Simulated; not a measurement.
# GeBaP2O8, a composed functional: a self-consistent calculation at fixed positions

Program: an electronic-structure code (development build), plane waves with its own PAW datasets. The cell is a known structure type with other elements put in, then strained and with its atoms displaced. It was generated, and needn't be a real material.

## Input

Lengths are in Å, energies in eV and positions fractional. Keys for the starting density, mixing and convergence are left out.

```yaml
crystal:
  lattice:
    - [4.160162, 2.658034, -0.02092]
    - [4.11538, -2.588557, 0.05923]
    - [0.512549, 0.120554, -7.735285]
  atoms:
    - { symbol: Ge, position: [0.006059, 0.995603, 0.004898] }
    - { symbol: Ba, position: [0.998225, 0.00523, 0.497209] }
    - { symbol: P, position: [0.364159, 0.361844, 0.796932] }
    - { symbol: P, position: [0.638765, 0.626317, 0.206403] }
    - { symbol: O, position: [0.239466, 0.22178, 0.953897] }
    - { symbol: O, position: [0.768158, 0.767944, 0.046527] }
    - { symbol: O, position: [0.312938, 0.30627, 0.598384] }
    - { symbol: O, position: [0.692881, 0.692, 0.394177] }
    - { symbol: O, position: [0.724696, 0.23194, 0.813534] }
    - { symbol: O, position: [0.768341, 0.267772, 0.188323] }
    - { symbol: O, position: [0.271913, 0.772784, 0.181446] }
    - { symbol: O, position: [0.236604, 0.731107, 0.8099] }
kpoints:
  mp_grid: { grid: [4, 4, 3], shift: [0.0, 0.0, 0.5] }
magnetization:
  spin_polarized: false
scf:
  occupations: { method: fermi_dirac }
  lower_state_search: "off"
hamiltonian:
  pseudopotentials: { kind: paw }
  xc: { exchange: r2scan, correlation: pbe }
basis:
  ecutwfc: 500
```

## Result

- Free energy: -16342.1218 eV per cell, -1361.8435 eV per atom (its zero depends on the PAW datasets)
- Energy extrapolated to zero smearing: -16342.1218 eV per cell
- Valence electrons: 82
- k-points at the start of the run: 26
- Spin: not polarised

Electrons near each atom are the smooth valence density's integral over a sphere (radii in Å: Ge 1.40, Ba 1.40, P 1.39, O 0.95). The spheres may overlap, only waves up to 11 Å⁻¹ are summed, and the values aren't ionic charges.

| Atom | Electrons |
|---|---|
| Ge 1 | 13.69 |
| Ba 2 | 7.33 |
| P 3 | 8.14 |
| P 4 | 8.35 |
| O 5 | 5.90 |
| O 6 | 5.87 |
| O 7 | 5.80 |
| O 8 | 5.86 |
| O 9 | 5.86 |
| O 10 | 5.92 |
| O 11 | 5.87 |
| O 12 | 5.86 |

Long-wave Fourier components of the smooth valence density, as the integral over the cell of the density times exp(-iG·r), in electrons:

| h k l | d, Å | Re | Im |
|---|---|---|---|
| 0 0 1 | 7.735 | 17.7 | -0.65 |
| 1 0 0 | 4.457 | 9.83 | -0.30 |
| 0 1 0 | 4.397 | 11.1 | 0.01 |
| 1 1 0 | 4.130 | 17.8 | -0.38 |
| 1 0 1 | 3.964 | 20.7 | -1.35 |
| 0 0 2 | 3.867 | 8.86 | -0.58 |
| 0 1 1 | 3.835 | 20.8 | 0.42 |
| 0 1 -1 | 3.811 | -2.56 | 0.95 |
| 1 0 -1 | 3.767 | -3.48 | 0.28 |
| 1 1 1 | 3.739 | -2.40 | -0.49 |
| 1 1 -1 | 3.554 | 21.1 | -0.17 |
| 1 0 2 | 3.010 | 11.9 | -1.56 |
| 0 1 2 | 2.914 | 12.3 | -0.55 |
| 1 1 2 | 2.913 | -5.95 | -0.72 |

This state isn't known to be the ground state.
